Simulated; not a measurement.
# K2H8Al2Tl2Ga2Se4, r2SCAN: a self-consistent calculation at fixed positions

Program: an electronic-structure code (development build), plane waves with its own PAW datasets. The cell is a stack of two films. It was generated, and needn't be a real material.

## Input

Lengths are in Å, energies in eV and positions fractional. Keys for the starting density, mixing and convergence are left out.

```yaml
crystal:
  lattice:
    - [5.874912, 0.001602, 0.02568]
    - [2.939156, 6.229527, -0.028978]
    - [0.049748, -0.076339, 11.551012]
  atoms:
    - { symbol: K, position: [0.071807, 0.50136, 0.369429] }
    - { symbol: K, position: [0.932489, 0.705016, 0.071395] }
    - { symbol: H, position: [0.785027, 0.490031, 0.155786] }
    - { symbol: H, position: [0.141448, 0.088732, 0.343068] }
    - { symbol: H, position: [0.379357, 0.385735, 0.094285] }
    - { symbol: H, position: [0.413056, 0.959458, 0.117486] }
    - { symbol: H, position: [0.209687, 0.728219, 0.26572] }
    - { symbol: H, position: [0.901695, 0.078898, 0.088753] }
    - { symbol: H, position: [0.685599, 0.788656, 0.365471] }
    - { symbol: H, position: [0.577328, 0.275231, 0.30769] }
    - { symbol: Al, position: [0.631826, 0.262302, 0.157909] }
    - { symbol: Al, position: [0.400885, 0.881939, 0.282173] }
    - { symbol: Tl, position: [0.307903, 0.363576, 0.625573] }
    - { symbol: Tl, position: [0.80796, 0.38411, 0.603888] }
    - { symbol: Ga, position: [0.514848, 0.926862, 0.884339] }
    - { symbol: Ga, position: [0.981821, 0.903144, 0.885457] }
    - { symbol: Se, position: [0.781682, 0.916296, 0.524251] }
    - { symbol: Se, position: [0.929825, 0.594459, 0.897272] }
    - { symbol: Se, position: [0.300227, 0.903356, 0.721925] }
    - { symbol: Se, position: [0.639172, 0.200675, 0.872629] }
kpoints:
  mp_grid: { grid: [4, 3, 2], shift: [0.5, 0.0, 0.0] }
magnetization:
  spin_polarized: false
scf:
  occupations: { method: fermi_dirac }
  lower_state_search: "off"
hamiltonian:
  pseudopotentials: { kind: paw }
  xc: r2scan
basis:
  ecutwfc: 500
```

## Result

- Free energy: -56698.8725 eV per cell, -2834.9436 eV per atom (its zero depends on the PAW datasets)
- Energy extrapolated to zero smearing: -56698.7857 eV per cell
- Valence electrons: 148
- k-points at the start of the run: 12
- Spin: not polarised

Electrons near each atom are the smooth valence density's integral over a sphere (radii in Å: K 1.40, H 0.66, Al 1.40, Tl 1.40, Ga 1.40, Se 1.40). The spheres may overlap, only waves up to 11 Å⁻¹ are summed, and the values aren't ionic charges.

| Atom | Electrons |
|---|---|
| K 1 | 7.88 |
| K 2 | 8.37 |
| H 3 | 0.61 |
| H 4 | 0.65 |
| H 5 | 0.72 |
| H 6 | 0.57 |
| H 7 | 0.65 |
| H 8 | 0.66 |
| H 9 | 0.62 |
| H 10 | 0.64 |
| Al 11 | 2.12 |
| Al 12 | 1.91 |
| Tl 13 | 11.21 |
| Tl 14 | 11.19 |
| Ga 15 | 12.16 |
| Ga 16 | 12.34 |
| Se 17 | 14.78 |
| Se 18 | 15.37 |
| Se 19 | 14.97 |
| Se 20 | 15.22 |

Long-wave Fourier components of the smooth valence density, as its integral over the cell times exp(-iG·r), in electrons:

| h k l | d, Å | Re | Im |
|---|---|---|---|
| 0 0 1 | 11.550 | 9.55 | 50.1 |
| 0 1 0 | 6.228 | 14.1 | 12.4 |
| 0 0 2 | 5.775 | 9.24 | 20.1 |
| 0 1 -1 | 5.513 | 6.82 | -4.86 |
| 0 1 1 | 5.452 | 7.89 | 29.5 |
| 1 1 0 | 5.315 | -19.2 | 24.2 |
| 1 0 0 | 5.312 | 11.8 | 19.6 |
| 1 0 1 | 4.851 | 0.52 | -0.52 |
| 1 1 1 | 4.832 | 0.34 | 8.89 |
| 1 1 -1 | 4.824 | -3.53 | 3.87 |
| 1 0 -1 | 4.802 | 4.33 | 14.6 |
| 0 1 -2 | 4.263 | 8.02 | -8.82 |
| 0 1 2 | 4.207 | -13.6 | 17.7 |
| 1 0 2 | 3.936 | 2.71 | 34.4 |

This state isn't known to be the ground state.
